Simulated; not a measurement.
# GdRh, r2SCAN: a self-consistent calculation at fixed positions

Program: an electronic-structure code (development build), plane waves with its own PAW datasets. The cell is a slab in vacuum. It was generated, and needn't be a real material.

## Input

Lengths are in Å, energies in eV and positions fractional. Keys for the starting density, mixing and convergence are left out.

```yaml
crystal:
  lattice:
    - [3.524428, 0.0, 0.0]
    - [-0.005847, -3.533103, 0.0]
    - [0.0, 0.0, 14.936076]
  atoms:
    - { symbol: Gd, position: [0.968743, 0.042182, 0.057952] }
    - { symbol: Rh, position: [0.489363, 0.492675, 0.177401] }
kpoints:
  mp_grid: { grid: [5, 5, 1], shift: [0.5, 0.0, 0.0] }
magnetization:
  spin_polarized: false
scf:
  occupations: { method: fermi_dirac }
  lower_state_search: standard
hamiltonian:
  pseudopotentials: { kind: paw }
  xc: r2scan
basis:
  ecutwfc: 500
```

## Result

- Free energy: -15751.8752 eV per cell, -7875.9376 eV per atom (its zero depends on the PAW datasets)
- Energy extrapolated to zero smearing: -15751.7813 eV per cell
- Valence electrons: 35
- k-points at the start of the run: 13
- Spin: not polarised

Electrons near each atom are the smooth valence density's integral over a sphere (radii in Å: Gd 1.40, Rh 1.40). The spheres may overlap, only waves up to 11 Å⁻¹ are summed, and the values aren't ionic charges.

| Atom | Electrons |
|---|---|
| Gd 1 | 15.83 |
| Rh 2 | 15.93 |

Long-wave Fourier components of the smooth valence density, as its integral over the cell times exp(-iG·r), in electrons:

| h k l | d, Å | Re | Im |
|---|---|---|---|
| 0 0 1 | 14.936 | 23.7 | -21.3 |
| 0 0 2 | 7.468 | 2.37 | -23.3 |
| 0 0 3 | 4.979 | -7.55 | -10.1 |
| 0 0 4 | 3.734 | -2.02 | -0.33 |
| 0 1 0 | 3.533 | -0.67 | -3.66 |
| 1 0 0 | 3.524 | -0.46 | 1.50 |
| 0 1 1 | 3.438 | 3.58 | 3.51 |
| 0 1 -1 | 3.438 | 6.76 | -9.68 |
| 1 0 1 | 3.430 | 5.45 | 8.25 |
| 1 0 -1 | 3.430 | 5.23 | -4.74 |
| 0 1 2 | 3.194 | 12.4 | 0.05 |
| 0 1 -2 | 3.194 | 17.1 | -3.71 |
| 1 0 2 | 3.187 | 15.6 | 3.79 |
| 1 0 -2 | 3.187 | 14.0 | 0.31 |

This state isn't known to be the ground state.
